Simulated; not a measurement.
# K2Zn2As2, a composed functional: a self-consistent calculation at fixed positions

Program: an electronic-structure code (development build), plane waves with its own PAW datasets. The cell matches entry 7221178 of the Crystallography Open Database, at 1.029 times its volume per atom.

## Input

Lengths are in Å, energies in eV and positions fractional. Keys for the starting density, mixing and convergence are left out.

```yaml
crystal:
  lattice:
    - [4.270095, 0.0, 0.0]
    - [-2.135048, 3.698013, 0.0]
    - [0.0, 0.0, 10.331005]
  atoms:
    - { symbol: K, position: [0.0, 0.0, 0.0] }
    - { symbol: K, position: [0.0, 0.0, 0.5] }
    - { symbol: Zn, position: [0.3333, 0.6667, 0.75] }
    - { symbol: Zn, position: [0.6666, 0.3333, 0.25] }
    - { symbol: As, position: [0.3333, 0.6667, 0.25] }
    - { symbol: As, position: [0.6666, 0.3333, 0.75] }
kpoints:
  mp_grid: { grid: [5, 5, 2], shift: [0.0, 0.0, 0.5] }
magnetization:
  spin_polarized: false
scf:
  occupations: { method: cold, width: 0.1585 }
  lower_state_search: "off"
hamiltonian:
  pseudopotentials: { kind: paw }
  xc: { exchange: { rpw86: 0.16, slater: 0.84 }, correlation: lyp }
basis:
  ecutwfc: 420
```

## Result

- Free energy: -18974.0319 eV per cell, -3162.3386 eV per atom (its zero depends on the PAW datasets)
- Energy extrapolated to zero smearing: -18974.0329 eV per cell
- Valence electrons: 72
- k-points at the start of the run: 9
- Spin: not polarised

Electrons near each atom are the smooth valence density's integral over a sphere (radii in Å: K 1.40, Zn 1.40, As 1.40). The spheres may overlap, only waves up to 11 Å⁻¹ are summed, and the values aren't ionic charges.

| Atom | Electrons |
|---|---|
| K 1 | 7.84 |
| K 2 | 7.84 |
| Zn 3 | 11.33 |
| Zn 4 | 11.33 |
| As 5 | 14.11 |
| As 6 | 14.11 |

Long-wave Fourier components of the smooth valence density, as its integral over the cell times exp(-iG·r), in electrons:

| h k l | d, Å | Re | Im |
|---|---|---|---|
| 0 0 2 | 5.165 | -32.8 | 0.00 |
| 0 1 0 | 3.698 | -8.88 | 0.00 |
| 1 0 0 | 3.698 | -8.89 | -0.01 |
| 1 -1 0 | 3.698 | -8.89 | -0.01 |
| 0 1 1 | 3.482 | 3.50 | 0.00 |
| 0 1 -1 | 3.482 | -3.50 | 0.00 |
| 1 0 1 | 3.482 | -3.50 | 0.00 |
| 1 0 -1 | 3.482 | 3.50 | 0.00 |
| 1 -1 1 | 3.482 | 3.50 | 0.00 |
| 1 -1 -1 | 3.482 | -3.50 | 0.00 |
| 0 1 2 | 3.007 | 28.6 | 0.00 |
| 0 1 -2 | 3.007 | 28.6 | 0.00 |
| 1 0 2 | 3.007 | 28.6 | 0.01 |
| 1 0 -2 | 3.007 | 28.6 | 0.01 |

This state isn't known to be the ground state.
